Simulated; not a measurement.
# La2HgFO2, PBE: a self-consistent calculation at fixed positions

Program: an electronic-structure code (development build), plane waves with its own PAW datasets. The cell is a crystal's, with a point defect. It was generated, and needn't be a real material.

## Input

Lengths are in Å, energies in eV and positions fractional. Keys for the starting density, mixing and convergence are left out.

```yaml
crystal:
  lattice:
    - [4.397843, 0.013541, -0.142577]
    - [0.013541, 4.26946, -0.06044]
    - [-0.203479, -0.086257, 5.977819]
  atoms:
    - { symbol: La, position: [0.505862, 0.00602, 0.77866] }
    - { symbol: La, position: [0.024528, 0.493926, 0.211055] }
    - { symbol: Hg, position: [0.029209, 0.9748, 0.485623] }
    - { symbol: F, position: [0.491245, 0.491028, 0.507662] }
    - { symbol: O, position: [0.939225, 0.967024, 0.995771] }
    - { symbol: O, position: [0.49845, 0.540962, 0.03002] }
kpoints:
  mp_grid: { grid: [4, 4, 3], shift: [0.5, 0.0, 0.5] }
magnetization:
  spin_polarized: false
scf:
  occupations: { method: fermi_dirac }
  lower_state_search: "off"
hamiltonian:
  pseudopotentials: { kind: paw }
  xc: pbe
basis:
  ecutwfc: 420
```

## Result

- Free energy: -28261.6354 eV per cell, -4710.2726 eV per atom (its zero depends on the PAW datasets)
- Energy extrapolated to zero smearing: -28261.5619 eV per cell
- Valence electrons: 61
- k-points at the start of the run: 24
- Spin: not polarised

Electrons near each atom are the smooth valence density's integral over a sphere (radii in Å: La 1.40, Hg 1.40, F 0.96, O 0.95). The spheres may overlap, only waves up to 11 Å⁻¹ are summed, and the values aren't ionic charges.

| Atom | Electrons |
|---|---|
| La 1 | 8.32 |
| La 2 | 8.37 |
| Hg 3 | 18.95 |
| F 4 | 6.67 |
| O 5 | 5.62 |
| O 6 | 5.60 |

Long-wave Fourier components of the smooth valence density, as its integral over the cell times exp(-iG·r), in electrons:

| h k l | d, Å | Re | Im |
|---|---|---|---|
| 0 0 1 | 5.966 | -9.28 | -2.11 |
| 1 0 0 | 4.390 | 8.76 | -2.06 |
| 0 1 0 | 4.268 | 9.20 | 4.12 |
| 1 0 -1 | 3.654 | -6.81 | 15.6 |
| 0 1 -1 | 3.519 | -8.59 | -9.21 |
| 1 0 1 | 3.429 | -8.92 | -5.60 |
| 0 1 1 | 3.426 | -7.55 | 9.54 |
| 1 1 0 | 3.068 | 18.3 | 2.52 |
| 1 -1 0 | 3.053 | 18.3 | -1.46 |
| 0 0 2 | 2.983 | 19.2 | -0.21 |
| 1 1 -1 | 2.805 | -10.5 | 2.80 |
| 1 -1 -1 | 2.747 | -9.74 | 7.40 |
| 1 -1 1 | 2.690 | -8.54 | 4.36 |
| 1 1 1 | 2.657 | -10.3 | -0.30 |

This state isn't known to be the ground state.
